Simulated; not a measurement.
# Sc4, PBE: a self-consistent calculation at fixed positions

Program: an electronic-structure code (development build), plane waves with its own PAW datasets. The cell is strained, with displaced atoms. It was generated, and needn't be a real material.

## Input

Lengths are in Å, energies in eV and positions fractional. Keys for the starting density, mixing and convergence are left out.

```yaml
crystal:
  lattice:
    - [-2.168374, 4.496049, 2.19165]
    - [2.196923, -2.295209, 4.506218]
    - [2.170842, 2.253233, -0.007948]
  atoms:
    - { symbol: Sc, position: [0.005909, 0.996419, 0.015064] }
    - { symbol: Sc, position: [0.991096, 0.457264, 0.465758] }
    - { symbol: Sc, position: [0.503619, 0.761761, 0.834946] }
    - { symbol: Sc, position: [0.494705, 0.237533, 0.291908] }
kpoints:
  mp_grid: { grid: [4, 4, 6], shift: [0.5, 0.5, 0.5] }
magnetization:
  spin_polarized: false
scf:
  occupations: { method: fermi_dirac }
  lower_state_search: "off"
hamiltonian:
  pseudopotentials: { kind: paw }
  xc: pbe
basis:
  ecutwfc: 420
```

## Result

- Free energy: -8542.6921 eV per cell, -2135.6730 eV per atom (its zero depends on the PAW datasets)
- Energy extrapolated to zero smearing: -8542.5821 eV per cell
- Valence electrons: 44
- k-points at the start of the run: 48
- Spin: not polarised

Electrons near each atom are the smooth valence density's integral over a sphere (radii in Å: Sc 1.40). The spheres may overlap, only waves up to 11 Å⁻¹ are summed, and the values aren't ionic charges.

| Atom | Electrons |
|---|---|
| Sc 1 | 9.66 |
| Sc 2 | 9.63 |
| Sc 3 | 9.60 |
| Sc 4 | 9.67 |

Long-wave Fourier components of the smooth valence density, as its integral over the cell times exp(-iG·r), in electrons:

| h k l | d, Å | Re | Im |
|---|---|---|---|
| 0 1 0 | 5.428 | 1.73 | -2.24 |
| 1 0 0 | 5.091 | -0.01 | 0.07 |
| 1 -1 0 | 4.085 | -0.59 | 1.20 |
| 1 1 0 | 3.427 | -1.11 | -2.37 |
| 1 0 1 | 3.012 | -1.68 | -1.70 |
| 0 0 1 | 2.966 | 1.65 | -2.56 |
| 1 -1 1 | 2.717 | 0.85 | 3.51 |
| 0 2 0 | 2.714 | -0.68 | 3.12 |
| 0 1 1 | 2.638 | 0.43 | 6.35 |
| 1 -2 0 | 2.589 | 21.2 | -2.98 |
| 0 1 -1 | 2.569 | 20.9 | 5.17 |
| 1 1 1 | 2.558 | 19.8 | -1.82 |
| 2 0 0 | 2.546 | 21.5 | 0.32 |
| 2 -1 0 | 2.477 | 0.23 | 0.28 |

This state isn't known to be the ground state.
